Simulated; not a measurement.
# La2Fe2As2O2, PBEsol: a self-consistent calculation at fixed positions

Program: an electronic-structure code (development build), plane waves with its own PAW datasets. The cell is strained, with displaced atoms. It was generated, and needn't be a real material.

## Input

Lengths are in Å, energies in eV and positions fractional. Keys for the starting density, mixing and convergence are left out.

```yaml
crystal:
  lattice:
    - [4.035881, -0.005384, -0.046002]
    - [-0.005384, 3.961063, 0.051722]
    - [-0.099644, 0.112036, 8.527949]
  atoms:
    - { symbol: La, position: [0.25227, 0.246695, 0.154001] }
    - { symbol: La, position: [0.736884, 0.778898, 0.862565] }
    - { symbol: Fe, position: [0.751571, 0.219973, 0.498247] }
    - { symbol: Fe, position: [0.251926, 0.779859, 0.486158] }
    - { symbol: As, position: [0.248371, 0.228128, 0.631699] }
    - { symbol: As, position: [0.756598, 0.710716, 0.343187] }
    - { symbol: O, position: [0.734733, 0.203009, 0.00181] }
    - { symbol: O, position: [0.299395, 0.702177, 0.015616] }
kpoints:
  mp_grid: { grid: [5, 5, 2], shift: [0.0, 0.0, 0.0] }
magnetization:
  spin_polarized: false
scf:
  occupations: { method: fermi_dirac }
  lower_state_search: "off"
hamiltonian:
  pseudopotentials: { kind: paw }
  xc: pbesol
basis:
  ecutwfc: 420
```

## Result

- Free energy: -31976.6956 eV per cell, -3997.0870 eV per atom (its zero depends on the PAW datasets)
- Energy extrapolated to zero smearing: -31976.6329 eV per cell
- Valence electrons: 96
- k-points at the start of the run: 26
- Spin: not polarised

Electrons near each atom are the smooth valence density's integral over a sphere (radii in Å: La 1.40, Fe 1.40, As 1.40, O 0.95). The spheres may overlap, only waves up to 11 Å⁻¹ are summed, and the values aren't ionic charges.

| Atom | Electrons |
|---|---|
| La 1 | 8.39 |
| La 2 | 8.44 |
| Fe 3 | 16.01 |
| Fe 4 | 16.04 |
| As 5 | 14.50 |
| As 6 | 14.41 |
| O 7 | 5.74 |
| O 8 | 5.73 |

Long-wave Fourier components of the smooth valence density, as its integral over the cell times exp(-iG·r), in electrons:

| h k l | d, Å | Re | Im |
|---|---|---|---|
| 0 0 1 | 8.524 | -24.7 | -4.13 |
| 0 0 2 | 4.262 | 28.1 | 0.88 |
| 1 0 0 | 4.035 | -2.11 | 0.19 |
| 0 1 0 | 3.960 | 4.84 | -0.35 |
| 1 0 -1 | 3.680 | -10.4 | 2.46 |
| 0 1 1 | 3.628 | 6.65 | 5.88 |
| 1 0 1 | 3.615 | 5.15 | 1.61 |
| 0 1 -1 | 3.556 | -13.9 | -2.02 |
| 1 0 -2 | 2.965 | 23.9 | -2.06 |
| 0 1 2 | 2.940 | -22.1 | -4.71 |
| 1 0 2 | 2.897 | -27.0 | -1.52 |
| 0 1 -2 | 2.864 | 31.2 | -0.05 |
| 0 0 3 | 2.841 | -2.66 | 0.58 |
| 1 -1 0 | 2.829 | -3.52 | 0.42 |

This state isn't known to be the ground state.
